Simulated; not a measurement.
# Cl6HfCs2, PBE: a self-consistent calculation at fixed positions

Program: an electronic-structure code (development build), plane waves with its own PAW datasets. The cell is a known structure type with other elements put in, at an estimated volume. It was generated, and needn't be a real material.

## Input

Lengths are in Å, energies in eV and positions fractional. Keys for the starting density, mixing and convergence are left out.

```yaml
crystal:
  lattice:
    - [0.0, 5.234108, 5.234108]
    - [5.234108, 0.0, 5.234108]
    - [5.234108, 5.234108, 0.0]
  atoms:
    - { symbol: Cl, position: [0.7563, 0.2437, 0.2437] }
    - { symbol: Cl, position: [0.2437, 0.7563, 0.2437] }
    - { symbol: Cl, position: [0.2437, 0.7563, 0.7563] }
    - { symbol: Cl, position: [0.7563, 0.2437, 0.7563] }
    - { symbol: Cl, position: [0.2437, 0.2437, 0.7563] }
    - { symbol: Cl, position: [0.7563, 0.7563, 0.2437] }
    - { symbol: Hf, position: [0.0, 0.0, 0.0] }
    - { symbol: Cs, position: [0.25, 0.25, 0.25] }
    - { symbol: Cs, position: [0.75, 0.75, 0.75] }
kpoints:
  mp_grid: { grid: [3, 3, 3], shift: [0.0, 0.0, 0.0] }
magnetization:
  spin_polarized: false
scf:
  occupations: { method: fermi_dirac, width: 0.1065 }
  lower_state_search: "off"
hamiltonian:
  pseudopotentials: { kind: paw }
  xc: pbe
basis:
  ecutwfc: 420
```

## Result

- Free energy: -33557.9026 eV per cell, -3728.6558 eV per atom (its zero depends on the PAW datasets)
- Energy extrapolated to zero smearing: -33557.9026 eV per cell
- Valence electrons: 86
- k-points at the start of the run: 4
- Spin: not polarised

Electrons near each atom are the smooth valence density's integral over a sphere (radii in Å: Cl 1.28, Hf 1.40, Cs 1.40). The spheres may overlap, only waves up to 11 Å⁻¹ are summed, and the values aren't ionic charges.

| Atom | Electrons |
|---|---|
| Cl 1 | 6.21 |
| Cl 2 | 6.21 |
| Cl 3 | 6.21 |
| Cl 4 | 6.21 |
| Cl 5 | 6.21 |
| Cl 6 | 6.21 |
| Hf 7 | 23.70 |
| Cs 8 | 6.68 |
| Cs 9 | 6.68 |

Long-wave Fourier components of the smooth valence density, as its integral over the cell times exp(-iG·r), in electrons:

| h k l | d, Å | Re | Im |
|---|---|---|---|
| 0 0 1 | 6.044 | 24.3 | 0.00 |
| 0 1 0 | 6.044 | 24.3 | 0.00 |
| 1 0 0 | 6.044 | 24.3 | 0.00 |
| 1 1 1 | 6.044 | 24.3 | 0.00 |
| 0 1 1 | 5.234 | 21.4 | 0.00 |
| 1 0 1 | 5.234 | 21.4 | 0.00 |
| 1 1 0 | 5.234 | 21.4 | 0.00 |
| 0 1 -1 | 3.701 | 18.8 | 0.00 |
| 1 0 -1 | 3.701 | 18.8 | 0.00 |
| 1 1 2 | 3.701 | 18.8 | 0.00 |
| 1 2 1 | 3.701 | 18.8 | 0.00 |
| 1 -1 0 | 3.701 | 18.8 | 0.00 |
| 2 1 1 | 3.701 | 18.8 | 0.00 |
| 0 1 2 | 3.156 | 17.4 | 0.00 |

This state isn't known to be the ground state.
